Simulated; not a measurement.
# NaRhRb2F6, r2SCAN: a self-consistent calculation at fixed positions

Program: an electronic-structure code (development build), plane waves with its own PAW datasets. The cell is strained, with displaced atoms. It was generated, and needn't be a real material.

## Input

Lengths are in Å, energies in eV and positions fractional. Keys for the starting density, mixing and convergence are left out.

```yaml
crystal:
  lattice:
    - [-0.014984, 4.193133, 4.204179]
    - [4.210286, -0.017254, 4.206449]
    - [4.184017, 4.169134, 0.009015]
  atoms:
    - { symbol: Na, position: [0.503947, 0.498344, 0.512239] }
    - { symbol: Rh, position: [0.003646, 0.989623, 0.013931] }
    - { symbol: Rb, position: [0.250148, 0.25477, 0.257744] }
    - { symbol: Rb, position: [0.760089, 0.742429, 0.755688] }
    - { symbol: F, position: [0.771253, 0.222492, 0.241664] }
    - { symbol: F, position: [0.240418, 0.762896, 0.235797] }
    - { symbol: F, position: [0.244676, 0.759839, 0.768615] }
    - { symbol: F, position: [0.752682, 0.23899, 0.760808] }
    - { symbol: F, position: [0.232108, 0.231694, 0.760343] }
    - { symbol: F, position: [0.780482, 0.777385, 0.231329] }
kpoints:
  mp_grid: { grid: [4, 4, 4], shift: [0.5, 0.0, 0.5] }
magnetization:
  spin_polarized: false
scf:
  occupations: { method: fermi_dirac }
  lower_state_search: "off"
hamiltonian:
  pseudopotentials: { kind: paw }
  xc: r2scan
basis:
  ecutwfc: 500
```

## Result

- Free energy: -19327.1483 eV per cell, -1932.7148 eV per atom (its zero depends on the PAW datasets)
- Energy extrapolated to zero smearing: -19327.1483 eV per cell
- Valence electrons: 86
- k-points at the start of the run: 32
- Spin: not polarised

Electrons near each atom are the smooth valence density's integral over a sphere (radii in Å: Na 1.40, Rh 1.40, Rb 1.40, F 0.96). The spheres may overlap, only waves up to 11 Å⁻¹ are summed, and the values aren't ionic charges.

| Atom | Electrons |
|---|---|
| Na 1 | 8.53 |
| Rh 2 | 16.91 |
| Rb 3 | 7.47 |
| Rb 4 | 7.47 |
| F 5 | 6.76 |
| F 6 | 6.76 |
| F 7 | 6.75 |
| F 8 | 6.72 |
| F 9 | 6.75 |
| F 10 | 6.82 |

Long-wave Fourier components of the smooth valence density, as its integral over the cell times exp(-iG·r), in electrons:

| h k l | d, Å | Re | Im |
|---|---|---|---|
| 0 1 0 | 4.865 | 9.83 | 0.77 |
| 1 0 0 | 4.862 | 9.95 | -0.27 |
| 1 1 1 | 4.839 | 10.9 | -0.05 |
| 0 0 1 | 4.825 | 9.16 | -0.50 |
| 0 1 1 | 4.205 | 21.5 | -0.65 |
| 1 1 0 | 4.201 | 21.8 | 1.80 |
| 1 0 1 | 4.190 | 21.2 | -2.93 |
| 1 -1 0 | 2.982 | 14.7 | -0.79 |
| 1 2 1 | 2.976 | 15.3 | -0.15 |
| 2 1 1 | 2.969 | 14.9 | -2.83 |
| 1 0 -1 | 2.968 | 14.8 | 2.12 |
| 0 1 -1 | 2.964 | 14.5 | 4.32 |
| 1 1 2 | 2.953 | 14.2 | -3.32 |
| 0 2 1 | 2.543 | 2.95 | 0.41 |

This state isn't known to be the ground state.
